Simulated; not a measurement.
# ZnN2H, PBEsol: a self-consistent calculation at fixed positions

Program: an electronic-structure code (development build), plane waves with its own PAW datasets. The cell is a known structure type with other elements put in, at an estimated volume. It was generated, and needn't be a real material.

## Input

Lengths are in Å, energies in eV and positions fractional. Keys for the starting density, mixing and convergence are left out.

```yaml
crystal:
  lattice:
    - [1.726528, 2.990432, 0.0]
    - [-1.726528, 2.990432, 0.0]
    - [-1.726528, 0.996808, 4.353542]
  atoms:
    - { symbol: Zn, position: [0.5, 0.0, 0.5001] }
    - { symbol: "N", position: [0.082, 0.836, 0.246] }
    - { symbol: "N", position: [0.918, 0.164, 0.754] }
    - { symbol: H, position: [0.0, 0.0, 0.0] }
kpoints:
  mp_grid: { grid: [6, 7, 4], shift: [0.0, 0.0, 0.0] }
magnetization:
  spin_polarized: false
scf:
  occupations: { method: gaussian, width: 0.0154 }
  lower_state_search: "off"
hamiltonian:
  pseudopotentials: { kind: paw }
  xc: pbesol
basis:
  ecutwfc: 420
```

## Result

- Free energy: -4048.0886 eV per cell, -1012.0222 eV per atom (its zero depends on the PAW datasets)
- Energy extrapolated to zero smearing: -4048.0886 eV per cell
- Valence electrons: 23
- k-points at the start of the run: 86
- Spin: not polarised

Electrons near each atom are the smooth valence density's integral over a sphere (radii in Å: Zn 1.40, N 1.02, H 0.66). The spheres may overlap, only waves up to 11 Å⁻¹ are summed, and the values aren't ionic charges.

| Atom | Electrons |
|---|---|
| Zn 1 | 11.08 |
| N 2 | 4.63 |
| N 3 | 4.63 |
| H 4 | 1.18 |

Long-wave Fourier components of the smooth valence density, as its integral over the cell times exp(-iG·r), in electrons:

| h k l | d, Å | Re | Im |
|---|---|---|---|
| 0 0 1 | 4.354 | -8.87 | 0.01 |
| 0 1 1 | 2.915 | -2.11 | 0.01 |
| 1 0 0 | 2.915 | -2.11 | 0.00 |
| 1 1 0 | 2.915 | -2.10 | 0.00 |
| 0 1 0 | 2.719 | 11.5 | 0.00 |
| 1 0 -1 | 2.719 | 11.5 | 0.00 |
| 1 1 1 | 2.719 | 11.5 | 0.00 |
| 1 0 1 | 2.205 | 5.15 | 0.00 |
| 1 1 -1 | 2.205 | 5.15 | 0.00 |
| 0 1 2 | 2.205 | 5.15 | -0.01 |
| 0 0 2 | 2.177 | 2.57 | -0.01 |
| 0 1 -1 | 1.967 | -9.22 | 0.00 |
| 1 0 -2 | 1.967 | -9.22 | -0.01 |
| 1 1 2 | 1.967 | -9.22 | 0.01 |

This state isn't known to be the ground state.
